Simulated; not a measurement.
# Au2Sb4La2, a composed functional: a self-consistent calculation at fixed positions

Program: an electronic-structure code (development build), plane waves with its own PAW datasets. The cell is strained, with displaced atoms. It was generated, and needn't be a real material.

## Input

Lengths are in Å, energies in eV and positions fractional. Keys for the starting density, mixing and convergence are left out.

```yaml
crystal:
  lattice:
    - [4.603157, 0.073908, 0.063463]
    - [0.073908, 4.403382, -0.099262]
    - [0.149243, -0.233432, 10.664696]
  atoms:
    - { symbol: Au, position: [0.754953, 0.205492, 0.994002] }
    - { symbol: Au, position: [0.197174, 0.801636, 0.02136] }
    - { symbol: Sb, position: [0.246359, 0.228098, 0.15717] }
    - { symbol: Sb, position: [0.761306, 0.755895, 0.837263] }
    - { symbol: La, position: [0.254753, 0.243911, 0.741662] }
    - { symbol: La, position: [0.720841, 0.79115, 0.242175] }
    - { symbol: Sb, position: [0.780537, 0.332412, 0.505278] }
    - { symbol: Sb, position: [0.238511, 0.728136, 0.499972] }
kpoints:
  mp_grid: { grid: [4, 4, 2], shift: [0.5, 0.0, 0.5] }
magnetization:
  spin_polarized: false
scf:
  occupations: { method: fermi_dirac }
  lower_state_search: "off"
hamiltonian:
  pseudopotentials: { kind: paw }
  xc:
    exchange: { pbe: { weight: 1.0, kappa: 0.776, mu: 0.2493 } }
    correlation: lyp
basis:
  ecutwfc: 420
```

## Result

- Free energy: -64932.4214 eV per cell, -8116.5527 eV per atom (its zero depends on the PAW datasets)
- Energy extrapolated to zero smearing: -64932.3878 eV per cell
- Valence electrons: 120
- k-points at the start of the run: 16
- Spin: not polarised

Electrons near each atom are the smooth valence density's integral over a sphere (radii in Å: Au 1.40, Sb 1.40, La 1.40). The spheres may overlap, only waves up to 11 Å⁻¹ are summed, and the values aren't ionic charges.

| Atom | Electrons |
|---|---|
| Au 1 | 18.01 |
| Au 2 | 18.12 |
| Sb 3 | 13.46 |
| Sb 4 | 13.30 |
| La 5 | 8.20 |
| La 6 | 8.22 |
| Sb 7 | 13.17 |
| Sb 8 | 13.18 |

Long-wave Fourier components of the smooth valence density, as its integral over the cell times exp(-iG·r), in electrons:

| h k l | d, Å | Re | Im |
|---|---|---|---|
| 0 0 1 | 10.653 | 23.0 | -1.01 |
| 0 0 2 | 5.327 | 30.6 | -5.80 |
| 1 0 0 | 4.600 | 8.18 | 0.52 |
| 0 1 0 | 4.398 | 5.62 | 1.08 |
| 1 0 1 | 4.268 | -6.54 | 2.34 |
| 1 0 -1 | 4.179 | 12.1 | 0.54 |
| 0 1 -1 | 4.132 | 20.7 | 1.62 |
| 0 1 1 | 4.002 | 12.3 | -4.14 |
| 0 0 3 | 3.551 | -14.5 | -3.82 |
| 1 0 2 | 3.532 | -14.0 | -0.30 |
| 0 1 -2 | 3.469 | 13.5 | 1.74 |
| 1 0 -2 | 3.433 | 29.2 | 1.14 |
| 0 1 2 | 3.319 | -14.4 | -1.47 |
| 1 1 0 | 3.234 | 13.4 | -1.25 |

This state isn't known to be the ground state.
